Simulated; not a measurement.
# Cu4Sc4O8, PBE +U: a self-consistent calculation at fixed positions

Program: an electronic-structure code (development build), plane waves with its own PAW datasets. The cell matches entry 4000168 of the Crystallography Open Database, at 1.006 times its volume per atom.

## Input

Lengths are in Å, energies in eV and positions fractional. Keys for the starting density, mixing and convergence are left out.

```yaml
crystal:
  lattice:
    - [6.50735899, 0.0, 0.0]
    - [-1.62683975, 2.81777141, 0.0]
    - [0.0, 0.0, 11.4588195]
  atoms:
    - { symbol: Cu, position: [0.16665, 0.6667, 0.25] }
    - { symbol: Cu, position: [0.66665, 0.6667, 0.25] }
    - { symbol: Cu, position: [0.3333, 0.3333, 0.75] }
    - { symbol: Cu, position: [0.8333, 0.3333, 0.75] }
    - { symbol: Sc, position: [0.0, 0.0, 0.0] }
    - { symbol: Sc, position: [0.5, 0.0, 0.0] }
    - { symbol: Sc, position: [0.0, 0.0, 0.5] }
    - { symbol: Sc, position: [0.5, 0.0, 0.5] }
    - { symbol: O, position: [0.16665, 0.6667, 0.09] }
    - { symbol: O, position: [0.66665, 0.6667, 0.09] }
    - { symbol: O, position: [0.3333, 0.3333, 0.59] }
    - { symbol: O, position: [0.8333, 0.3333, 0.59] }
    - { symbol: O, position: [0.16665, 0.6667, 0.41] }
    - { symbol: O, position: [0.66665, 0.6667, 0.41] }
    - { symbol: O, position: [0.33335, 0.3334, 0.91] }
    - { symbol: O, position: [0.83335, 0.3334, 0.91] }
kpoints:
  mp_grid: { grid: [3, 6, 2], shift: [0.5, 0.0, 0.0] }
magnetization:
  spin_polarized: true
scf:
  occupations: { method: fermi_dirac }
hamiltonian:
  pseudopotentials: { kind: paw }
  xc: pbe
  hubbard:
    projectors: all-electron-ortho-atomic
    sites:
      - { species: Cu, l: d, u_eff: 2.41 }
      - { species: O, l: p, u_eff: 5.04 }
total_charge: -1
basis:
  ecutwfc: 420
```

## Result

- Free energy: -39574.1090 eV per cell, -2473.3818 eV per atom (its zero depends on the PAW datasets)
- Energy extrapolated to zero smearing: -39574.0102 eV per cell
- Valence electrons: 169
- k-points at the start of the run: 20
- Spin: collinear, with every site's spin moment under 0.01 μB

Electrons near each atom are the smooth valence density's integral over a sphere (radii in Å: Cu 1.40, Sc 1.40, O 0.95). The spheres may overlap, only waves up to 11 Å⁻¹ are summed, and the values aren't ionic charges.

| Atom | Electrons |
|---|---|
| Cu 1 | 19.02 |
| Cu 2 | 19.02 |
| Cu 3 | 19.02 |
| Cu 4 | 19.02 |
| Sc 5 | 9.85 |
| Sc 6 | 9.85 |
| Sc 7 | 9.85 |
| Sc 8 | 9.85 |
| O 9 | 5.84 |
| O 10 | 5.84 |
| O 11 | 5.84 |
| O 12 | 5.84 |
| O 13 | 5.84 |
| O 14 | 5.84 |
| O 15 | 5.84 |
| O 16 | 5.84 |

Long-wave Fourier components of the smooth valence density, as its integral over the cell times exp(-iG·r), in electrons:

| h k l | d, Å | Re | Im |
|---|---|---|---|
| 0 0 2 | 5.729 | -14.5 | 0.00 |
| 0 0 4 | 2.865 | 58.9 | 0.00 |
| 0 1 0 | 2.818 | -22.0 | 0.00 |
| 2 -1 0 | 2.818 | -22.1 | -0.01 |
| 2 0 0 | 2.818 | -22.1 | -0.01 |
| 0 1 1 | 2.736 | 64.1 | 0.00 |
| 0 1 -1 | 2.736 | -64.1 | 0.00 |
| 2 -1 1 | 2.736 | 64.1 | 0.02 |
| 2 -1 -1 | 2.736 | -64.1 | -0.02 |
| 2 0 1 | 2.736 | -64.1 | -0.02 |
| 2 0 -1 | 2.736 | 64.1 | 0.02 |
| 0 1 2 | 2.529 | 41.3 | 0.00 |
| 0 1 -2 | 2.529 | 41.3 | 0.01 |
| 2 -1 2 | 2.529 | 41.3 | 0.01 |

This state isn't known to be the ground state.
